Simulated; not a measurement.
# Sm2S4, PBEsol: a self-consistent calculation at fixed positions

Program: an electronic-structure code (development build), plane waves with its own PAW datasets. The cell is a known structure type with other elements put in, at an estimated volume. It was generated, and needn't be a real material.

## Input

Lengths are in Å, energies in eV and positions fractional. Keys for the starting density, mixing and convergence are left out.

```yaml
crystal:
  lattice:
    - [4.00227298, 0.0, 0.0]
    - [0.0, 4.00227298, 0.0]
    - [0.0, 0.0, 8.08168796]
  atoms:
    - { symbol: Sm, position: [0.0, 0.0, 0.018], spin: 5, spin_axis: [1.0, 0.0, 0.0] }
    - { symbol: Sm, position: [0.5, 0.5, 0.482], spin: 5, spin_axis: [-0.5, 0.86602, 0.0] }
    - { symbol: S, position: [0.0, 0.0, 0.385] }
    - { symbol: S, position: [0.5, 0.5, 0.115] }
    - { symbol: S, position: [0.5, 0.0, 0.75] }
    - { symbol: S, position: [0.0, 0.5, 0.75] }
kpoints:
  mp_grid: { grid: [5, 5, 3], shift: [0.5, 0.5, 0.0] }
magnetization:
  noncollinear: true
  spin_orbit: false
scf:
  occupations: { method: fermi_dirac, width: 0.0397 }
hamiltonian:
  pseudopotentials: { kind: paw }
  xc: pbesol
basis:
  ecutwfc: 420
```

## Result

- Free energy: -19838.4146 eV per cell, -3306.4024 eV per atom (its zero depends on the PAW datasets)
- Energy extrapolated to zero smearing: -19838.3716 eV per cell
- Valence electrons: 56
- k-points at the start of the run: 12
- Spin: spinor wavefunctions
- Total spin moment of the cell: about (5.2, 9.0, 0.0) μB

Electrons near each atom are the smooth valence density's integral over a sphere (radii in Å: Sm 1.40, S 1.32). The spheres may overlap, only waves up to 11 Å⁻¹ are summed, and the values aren't ionic charges. The spin moments are the program's own, under a smooth weight round each atom that overlaps its neighbours', so an atom can show some of a neighbour's spin and they needn't add up to the total.

| Atom | Electrons | Spin moment (x, y, z), μB |
|---|---|---|
| Sm 1 | 13.66 | 2.62, 4.32, 0.00 |
| Sm 2 | 13.66 | 2.43, 4.43, 0.00 |
| S 3 | 5.28 | -0.07, -0.13, 0.00 |
| S 4 | 5.28 | -0.08, -0.13, 0.00 |
| S 5 | 5.12 | -0.01, -0.01, 0.00 |
| S 6 | 5.12 | -0.01, -0.01, 0.00 |

Long-wave Fourier components of the smooth valence density, as the integral over the cell of the density times exp(-iG·r), in electrons:

| h k l | d, Å | Re | Im |
|---|---|---|---|
| 0 0 1 | 8.082 | 0.00 | 0.28 |
| 0 0 2 | 4.041 | 14.9 | 0.00 |
| 0 1 1 | 3.587 | 14.9 | 0.00 |
| 0 1 -1 | 3.587 | 14.9 | 0.00 |
| 1 0 1 | 3.587 | 14.9 | 0.00 |
| 1 0 -1 | 3.587 | 14.9 | 0.00 |
| 0 1 2 | 2.844 | 0.00 | 1.10 |
| 0 1 -2 | 2.844 | 0.00 | -1.10 |
| 1 0 2 | 2.844 | 0.00 | 1.10 |
| 1 0 -2 | 2.844 | 0.00 | -1.10 |
| 1 1 0 | 2.830 | 16.5 | 0.00 |
| 1 -1 0 | 2.830 | 16.5 | 0.00 |
| 0 0 3 | 2.694 | 0.00 | -12.6 |
| 1 1 1 | 2.671 | 0.00 | -8.58 |

This state isn't known to be the ground state. An open f shell has many self-consistent states, and a run often ends in a higher one.
